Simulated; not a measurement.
# Rh4Nb4, a composed functional: a self-consistent calculation at fixed positions

Program: an electronic-structure code (development build), plane waves with its own PAW datasets. The cell is disordered. It was generated, and needn't be a real material.

## Input

Lengths are in Å, energies in eV and positions fractional. Keys for the starting density, mixing and convergence are left out.

```yaml
crystal:
  lattice:
    - [5.302728, 0.160206, 0.003849]
    - [1.292309, 4.77125, -1.146037]
    - [-0.053483, -0.04567, 5.43164]
  atoms:
    - { symbol: Rh, position: [0.600313, 0.088574, 0.229078] }
    - { symbol: Rh, position: [0.741455, 0.268305, 0.88391] }
    - { symbol: Rh, position: [0.904839, 0.507494, 0.598479] }
    - { symbol: Rh, position: [0.080884, 0.01078, 0.259528] }
    - { symbol: Nb, position: [0.344394, 0.141561, 0.653189] }
    - { symbol: Nb, position: [0.080989, 0.481472, 0.144749] }
    - { symbol: Nb, position: [0.519655, 0.632399, 0.306718] }
    - { symbol: Nb, position: [0.341874, 0.690062, 0.840817] }
kpoints:
  mp_grid: { grid: [4, 4, 4], shift: [0.5, 0.0, 0.5] }
magnetization:
  spin_polarized: false
scf:
  occupations: { method: fermi_dirac }
  lower_state_search: "off"
hamiltonian:
  pseudopotentials: { kind: paw }
  xc: { exchange: r2scan, correlation: pbesol }
basis:
  ecutwfc: 500
```

## Result

- Free energy: -43973.0118 eV per cell, -5496.6265 eV per atom (its zero depends on the PAW datasets)
- Energy extrapolated to zero smearing: -43972.8783 eV per cell
- Valence electrons: 120
- k-points at the start of the run: 32
- Spin: not polarised

Electrons near each atom are the smooth valence density's integral over a sphere (radii in Å: Rh 1.40, Nb 1.40). The spheres may overlap, only waves up to 11 Å⁻¹ are summed, and the values aren't ionic charges.

| Atom | Electrons |
|---|---|
| Rh 1 | 16.54 |
| Rh 2 | 16.59 |
| Rh 3 | 16.48 |
| Rh 4 | 16.67 |
| Nb 5 | 11.61 |
| Nb 6 | 11.54 |
| Nb 7 | 11.72 |
| Nb 8 | 11.56 |

Long-wave Fourier components of the smooth valence density, as its integral over the cell times exp(-iG·r), in electrons:

| h k l | d, Å | Re | Im |
|---|---|---|---|
| 0 0 1 | 5.268 | 2.42 | -11.4 |
| 1 0 0 | 5.079 | -0.39 | 3.27 |
| 0 1 0 | 4.721 | -3.49 | -13.9 |
| 1 1 0 | 4.098 | 4.81 | -9.09 |
| 0 1 -1 | 4.038 | -2.77 | 12.7 |
| 1 0 1 | 3.775 | -5.28 | 1.26 |
| 1 0 -1 | 3.549 | -1.44 | 3.02 |
| 1 1 -1 | 3.522 | 12.0 | 12.2 |
| 0 1 1 | 3.155 | 5.72 | -21.3 |
| 1 -1 0 | 3.047 | -22.7 | -4.67 |
| 1 1 1 | 3.007 | 22.9 | 7.03 |
| 1 -1 1 | 2.892 | -2.12 | -1.35 |
| 0 0 2 | 2.634 | -24.4 | -2.90 |
| 0 1 -2 | 2.583 | -12.3 | -3.64 |

This state isn't known to be the ground state.
